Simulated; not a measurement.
# B2, PBEsol: a self-consistent calculation at fixed positions

Program: an electronic-structure code (development build), plane waves with its own PAW datasets. The cell is a known structure type with other elements put in, at an estimated volume. It was generated, and needn't be a real material.

## Input

Lengths are in Å, energies in eV and positions fractional. Keys for the starting density, mixing and convergence are left out.

```yaml
crystal:
  lattice:
    - [0.0, 2.017764, 2.017764]
    - [2.017764, 0.0, 2.017764]
    - [2.017764, 2.017764, 0.0]
  atoms:
    - { symbol: B, position: [0.0, 0.0, 0.0] }
    - { symbol: B, position: [0.25, 0.25, 0.25] }
kpoints:
  mp_grid: { grid: [8, 8, 8], shift: [0.0, 0.0, 0.0] }
magnetization:
  spin_polarized: false
scf:
  occupations: { method: cold, width: 0.0767 }
  lower_state_search: "off"
hamiltonian:
  pseudopotentials: { kind: paw }
  xc: pbesol
basis:
  ecutwfc: 420
```

## Result

- Free energy: -303.3861 eV per cell, -151.6931 eV per atom (its zero depends on the PAW datasets)
- Energy extrapolated to zero smearing: -303.3863 eV per cell
- Valence electrons: 6
- k-points at the start of the run: 29
- Spin: not polarised

Electrons near each atom are the smooth valence density's integral over a sphere (radii in Å: B 1.15). The spheres may overlap, only waves up to 11 Å⁻¹ are summed, and the values aren't ionic charges.

| Atom | Electrons |
|---|---|
| B 1 | 3.14 |
| B 2 | 3.14 |

Long-wave Fourier components of the smooth valence density, as its integral over the cell times exp(-iG·r), in electrons:

| h k l | d, Å | Re | Im |
|---|---|---|---|
| 0 0 1 | 2.330 | 0.80 | -0.80 |
| 0 1 0 | 2.330 | 0.80 | -0.80 |
| 1 0 0 | 2.330 | 0.80 | -0.80 |
| 1 1 1 | 2.330 | 0.80 | 0.80 |
| 0 1 -1 | 1.427 | 0.05 | 0.00 |
| 1 0 -1 | 1.427 | 0.05 | 0.00 |
| 1 1 2 | 1.427 | 0.05 | 0.00 |
| 1 2 1 | 1.427 | 0.05 | 0.00 |
| 1 -1 0 | 1.427 | 0.05 | 0.00 |
| 2 1 1 | 1.427 | 0.05 | 0.00 |
| 0 1 2 | 1.217 | -0.07 | -0.07 |
| 0 2 1 | 1.217 | -0.07 | -0.07 |
| 1 0 2 | 1.217 | -0.07 | -0.07 |
| 1 1 -1 | 1.217 | -0.07 | 0.07 |

This state isn't known to be the ground state.
